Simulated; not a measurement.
# Sb4S4Cl4, LDA: a self-consistent calculation at fixed positions

Program: an electronic-structure code (development build), plane waves with its own PAW datasets. The cell is a known structure type with other elements put in, then strained and with its atoms displaced. It was generated, and needn't be a real material.

## Input

Lengths are in Å, energies in eV and positions fractional. Keys for the starting density, mixing and convergence are left out.

```yaml
crystal:
  lattice:
    - [7.747852, 0.004962, -0.004224]
    - [0.006001, 9.392101, -0.004282]
    - [-0.002112, -0.00177, 3.874808]
  atoms:
    - { symbol: Sb, position: [0.142515, 0.131689, 0.261739] }
    - { symbol: Sb, position: [0.851976, 0.865181, 0.764786] }
    - { symbol: Sb, position: [0.637003, 0.368061, 0.245094] }
    - { symbol: Sb, position: [0.356496, 0.635477, 0.752284] }
    - { symbol: S, position: [0.805448, 0.039732, 0.231702] }
    - { symbol: S, position: [0.203987, 0.970026, 0.75688] }
    - { symbol: S, position: [0.302044, 0.460045, 0.247697] }
    - { symbol: S, position: [0.705491, 0.53698, 0.74881] }
    - { symbol: Cl, position: [0.478059, 0.822065, 0.243067] }
    - { symbol: Cl, position: [0.52555, 0.183837, 0.746404] }
    - { symbol: Cl, position: [0.97259, 0.679369, 0.22817] }
    - { symbol: Cl, position: [0.025166, 0.321916, 0.755215] }
kpoints:
  mp_grid: { grid: [3, 2, 5], shift: [0.0, 0.0, 0.5] }
magnetization:
  spin_polarized: false
scf:
  occupations: { method: gaussian, width: 0.18 }
  lower_state_search: "off"
hamiltonian:
  pseudopotentials: { kind: paw }
  xc: lda
basis:
  ecutwfc: 420
```

## Result

- Free energy: -33002.5895 eV per cell, -2750.2158 eV per atom (its zero depends on the PAW datasets)
- Energy extrapolated to zero smearing: -33002.5893 eV per cell
- Valence electrons: 112
- k-points at the start of the run: 16
- Spin: not polarised

Electrons near each atom are the smooth valence density's integral over a sphere (radii in Å: Sb 1.40, S 1.32, Cl 1.28). The spheres may overlap, only waves up to 11 Å⁻¹ are summed, and the values aren't ionic charges.

| Atom | Electrons |
|---|---|
| Sb 1 | 12.95 |
| Sb 2 | 12.89 |
| Sb 3 | 12.93 |
| Sb 4 | 12.88 |
| S 5 | 5.26 |
| S 6 | 5.28 |
| S 7 | 5.24 |
| S 8 | 5.24 |
| Cl 9 | 6.14 |
| Cl 10 | 6.16 |
| Cl 11 | 6.15 |
| Cl 12 | 6.15 |

Long-wave Fourier components of the smooth valence density, as its integral over the cell times exp(-iG·r), in electrons:

| h k l | d, Å | Re | Im |
|---|---|---|---|
| 0 1 0 | 9.392 | -0.05 | -0.14 |
| 1 0 0 | 7.748 | -0.53 | 0.14 |
| 1 1 0 | 5.980 | 16.2 | -0.16 |
| 1 -1 0 | 5.973 | 17.6 | -0.18 |
| 0 2 0 | 4.696 | -3.19 | -0.01 |
| 1 2 0 | 4.018 | -24.0 | -1.43 |
| 1 -2 0 | 4.014 | 24.9 | 0.93 |
| 0 0 1 | 3.875 | 2.15 | 0.07 |
| 2 0 0 | 3.874 | -3.41 | 0.17 |
| 0 1 -1 | 3.583 | 17.1 | 1.80 |
| 2 1 0 | 3.583 | -32.8 | -1.09 |
| 0 1 1 | 3.581 | -17.0 | 1.53 |
| 2 -1 0 | 3.580 | 31.1 | 1.06 |
| 1 0 -1 | 3.467 | 0.83 | 1.52 |

This state isn't known to be the ground state.
